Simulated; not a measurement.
# O2La2S, a composed functional: a self-consistent calculation at fixed positions

Program: an electronic-structure code (development build), plane waves with its own PAW datasets. The cell matches entry 2106402 of the Crystallography Open Database, at 1.018 times its volume per atom.

## Input

Lengths are in Å, energies in eV and positions fractional. Keys for the starting density, mixing and convergence are left out.

```yaml
crystal:
  lattice:
    - [4.072728, 0.0, 0.0]
    - [-2.036364, 3.527089, 0.0]
    - [0.0, 0.0, 6.979664]
  atoms:
    - { symbol: O, position: [0.6667, 0.3333, 0.6287] }
    - { symbol: O, position: [0.3333, 0.6667, 0.3713] }
    - { symbol: La, position: [0.66667, 0.33333, 0.27929] }
    - { symbol: La, position: [0.33333, 0.66667, 0.72071] }
    - { symbol: S, position: [0.0, 0.0, 0.0] }
kpoints:
  mp_grid: { grid: [3, 3, 2], shift: [0, 0, 0] }
magnetization:
  spin_polarized: false
scf:
  occupations: { method: fermi_dirac, width: 0.0154 }
hamiltonian:
  pseudopotentials: { kind: paw }
  xc: { exchange: pbe, correlation: pbe, exx: { coeff: 0.307 } }
basis:
  ecutwfc: 420
```

## Result

The hybrid ran on the mesh above. Its free energy and density were then corrected to a 5×5×3 mesh, by adding the change that a PBE run showed between the two meshes.

- Free energy: -14557.5014 eV per cell, -2911.5003 eV per atom (its zero depends on the PAW datasets)
- Valence electrons: 40
- k-points at the start of the run: 8
- Spin: not polarised

Electrons near each atom are the smooth valence density's integral over a sphere (radii in Å: O 0.95, La 1.40, S 1.32). The spheres may overlap, only waves up to 11 Å⁻¹ are summed, and the values aren't ionic charges.

| Atom | Electrons |
|---|---|
| O 1 | 5.72 |
| O 2 | 5.72 |
| La 3 | 8.14 |
| La 4 | 8.14 |
| S 5 | 5.43 |

Long-wave Fourier components of the smooth valence density, as its integral over the cell times exp(-iG·r), in electrons:

| h k l | d, Å | Re | Im |
|---|---|---|---|
| 0 0 1 | 6.980 | -5.91 | 0.00 |
| 0 1 0 | 3.527 | -6.77 | 0.00 |
| 1 0 0 | 3.527 | -6.77 | 0.00 |
| 1 -1 0 | 3.527 | -6.78 | 0.00 |
| 0 0 2 | 3.490 | -6.42 | 0.00 |
| 0 1 1 | 3.148 | 5.69 | 0.00 |
| 0 1 -1 | 3.148 | 8.49 | 0.00 |
| 1 0 1 | 3.148 | 8.49 | 0.00 |
| 1 0 -1 | 3.148 | 5.69 | 0.00 |
| 1 -1 1 | 3.148 | 5.69 | 0.00 |
| 1 -1 -1 | 3.148 | 8.49 | 0.00 |
| 0 1 2 | 2.481 | -0.61 | 0.00 |
| 0 1 -2 | 2.481 | 9.60 | 0.00 |
| 1 0 2 | 2.481 | 9.60 | 0.00 |

This state isn't known to be the ground state.
